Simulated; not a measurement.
# Sb2Na2Ti2O, PBE +U with spin-orbit coupling: a self-consistent calculation at fixed positions

Program: an electronic-structure code (development build), plane waves with its own PAW datasets. The cell matches entry 1521710 of the Crystallography Open Database, at 1.026 times its volume per atom.

## Input

Lengths are in Å, energies in eV and positions fractional. Keys for the starting density, mixing and convergence are left out.

```yaml
crystal:
  lattice:
    - [0.0, 4.188929, 0.0]
    - [4.188929, 0.0, 0.0]
    - [2.094465, 2.094465, -8.351392]
  atoms:
    - { symbol: Sb, position: [0.12149, 0.12149, 0.75702] }
    - { symbol: Sb, position: [0.87851, 0.87851, 0.24298] }
    - { symbol: Na, position: [0.3188, 0.3188, 0.3624] }
    - { symbol: Na, position: [0.6812, 0.6812, 0.6376] }
    - { symbol: Ti, position: [0.5, 0.0, 0.0], spin: 1, spin_axis: [0.23637, 0.23637, -0.94248] }
    - { symbol: Ti, position: [0.0, 0.5, 0.0], spin: -1, spin_axis: [0.23637, 0.23637, -0.94248] }
    - { symbol: O, position: [0.5, 0.5, 0.0] }
kpoints:
  mp_grid: { grid: [5, 5, 2], shift: [0.5, 0.5, 0.5] }
magnetization:
  noncollinear: true
  spin_orbit: true
scf:
  occupations: { method: fermi_dirac, width: 0.148 }
hamiltonian:
  pseudopotentials: { kind: paw_fr }
  xc: pbe
  hubbard:
    projectors: all-electron-ortho-atomic
    sites: [{ species: Ti, l: d, u_eff: 6.62 }]
basis:
  ecutwfc: 420
```

## Result

- Free energy: -21509.3123 eV per cell, -3072.7589 eV per atom (its zero depends on the PAW datasets)
- Energy extrapolated to zero smearing: -21509.2075 eV per cell
- Valence electrons: 78
- k-points at the start of the run: 50 (the crystal's symmetry wasn't imposed)
- Spin: spinor wavefunctions
- Total spin moment of the cell: about (0.0, 0.1, 0.9) μB

Electrons near each atom are the smooth valence density's integral over a sphere (radii in Å: Sb 1.40, Na 1.40, Ti 1.40, O 0.95). The spheres may overlap, only waves up to 11 Å⁻¹ are summed, and the values aren't ionic charges. The spin moments are the program's own, under a smooth weight round each atom that overlaps its neighbours', so an atom can show some of a neighbour's spin and they needn't add up to the total.

| Atom | Electrons | Spin moment (x, y, z), μB |
|---|---|---|
| Sb 1 | 13.30 | 0.00, 0.00, 0.01 |
| Sb 2 | 13.30 | 0.00, 0.00, 0.01 |
| Na 3 | 8.29 | 0.00, 0.00, 0.00 |
| Na 4 | 8.29 | 0.00, 0.00, 0.00 |
| Ti 5 | 10.85 | 0.01, -0.04, -0.90 |
| Ti 6 | 11.01 | -0.02, 0.07, 1.44 |
| O 7 | 5.78 | 0.00, 0.01, 0.10 |

Eigenvalues of the Hubbard occupation matrices (spin and orbital together):

- Ti 5 3d: 0.04 0.07 0.08 0.08 0.12 0.19 0.20 0.24 0.44 0.98
- Ti 6 3d: 0.03 0.05 0.05 0.06 0.11 0.14 0.17 0.18 0.92 0.96

Long-wave Fourier components of the smooth valence density, as its integral over the cell times exp(-iG·r), in electrons:

| h k l | d, Å | Re | Im |
|---|---|---|---|
| 0 0 1 | 8.351 | 18.1 | 0.00 |
| 0 0 2 | 4.176 | -1.70 | 0.00 |
| 0 1 1 | 4.063 | 4.59 | 0.00 |
| 1 0 1 | 4.063 | 4.78 | 0.00 |
| 0 1 0 | 4.063 | 4.59 | 0.00 |
| 1 0 0 | 4.063 | 4.78 | 0.00 |
| 0 1 2 | 3.347 | -4.30 | 0.00 |
| 1 0 2 | 3.347 | -4.12 | 0.00 |
| 0 1 -1 | 3.347 | -4.30 | 0.00 |
| 1 0 -1 | 3.347 | -4.12 | 0.00 |
| 1 -1 0 | 2.962 | 21.0 | 0.00 |
| 1 1 1 | 2.962 | 21.0 | 0.00 |
| 1 1 2 | 2.792 | -17.0 | 0.00 |
| 1 -1 1 | 2.792 | -17.0 | 0.00 |

This state isn't known to be the ground state.
